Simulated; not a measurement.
# Os4S8, PBE: a self-consistent calculation at fixed positions

Program: an electronic-structure code (development build), plane waves with its own PAW datasets. The cell is a slab in vacuum. It was generated, and needn't be a real material.

## Input

Lengths are in Å, energies in eV and positions fractional. Keys for the starting density, mixing and convergence are left out.

```yaml
crystal:
  lattice:
    - [5.804169, 0.0, 0.0]
    - [0.106427, -5.332853, 0.0]
    - [0.0, 0.0, 21.4801897]
  atoms:
    - { symbol: Os, position: [0.992124, 0.013582, 0.4272128] }
    - { symbol: Os, position: [0.482757, 0.028316, 0.56079952] }
    - { symbol: Os, position: [0.972681, 0.51848, 0.56285823] }
    - { symbol: Os, position: [0.510285, 0.534354, 0.42632116] }
    - { symbol: S, position: [0.33289, 0.459872, 0.53838025] }
    - { symbol: S, position: [0.85709, 0.625723, 0.45650381] }
    - { symbol: S, position: [0.605243, 0.100539, 0.40349393] }
    - { symbol: S, position: [0.088706, 0.92459, 0.5926885] }
    - { symbol: S, position: [0.592793, 0.668751, 0.60428655] }
    - { symbol: S, position: [0.095381, 0.404458, 0.39571345] }
    - { symbol: S, position: [0.386483, 0.931688, 0.46067437] }
    - { symbol: S, position: [0.878356, 0.171289, 0.52842319] }
kpoints:
  mp_grid: { grid: [3, 4, 1], shift: [0.5, 0.5, 0.0] }
magnetization:
  spin_polarized: false
scf:
  occupations: { method: gaussian, width: 0.258 }
  lower_state_search: "off"
hamiltonian:
  pseudopotentials: { kind: paw }
  xc: pbe
efield:
  axis: 3
  dipole_correction: true
basis:
  ecutwfc: 420
```

## Result

- Free energy: -52750.0846 eV per cell, -4395.8404 eV per atom (its zero depends on the PAW datasets)
- Energy extrapolated to zero smearing: -52750.0233 eV per cell
- Valence electrons: 112
- k-points at the start of the run: 6
- Spin: not polarised

Electrons near each atom are the smooth valence density's integral over a sphere (radii in Å: Os 1.40, S 1.32). The spheres may overlap, only waves up to 11 Å⁻¹ are summed, and the values aren't ionic charges.

| Atom | Electrons |
|---|---|
| Os 1 | 15.08 |
| Os 2 | 15.01 |
| Os 3 | 15.36 |
| Os 4 | 14.97 |
| S 5 | 5.58 |
| S 6 | 5.82 |
| S 7 | 5.71 |
| S 8 | 5.44 |
| S 9 | 5.47 |
| S 10 | 5.46 |
| S 11 | 5.90 |
| S 12 | 5.85 |

Long-wave Fourier components of the smooth valence density, as the integral over the cell of the density times exp(-iG·r), in electrons:

| h k l | d, Å | Re | Im |
|---|---|---|---|
| 0 0 1 | 21.480 | -99.6 | -2.76 |
| 0 0 2 | 10.740 | 67.1 | 4.00 |
| 0 0 3 | 7.160 | -26.2 | -2.94 |
| 1 0 0 | 5.803 | 0.55 | 2.50 |
| 1 0 1 | 5.602 | 0.27 | -2.32 |
| 1 0 -1 | 5.602 | -1.35 | -2.03 |
| 0 0 4 | 5.370 | -10.3 | -0.13 |
| 0 1 0 | 5.333 | 0.57 | 1.66 |
| 0 1 1 | 5.176 | -3.99 | -1.20 |
| 0 1 -1 | 5.176 | 2.69 | -1.35 |
| 1 0 2 | 5.105 | -1.18 | 1.21 |
| 1 0 -2 | 5.105 | 2.17 | 1.44 |
| 0 1 2 | 4.776 | 4.94 | 0.46 |
| 0 1 -2 | 4.776 | -3.42 | 0.14 |

This state isn't known to be the ground state.
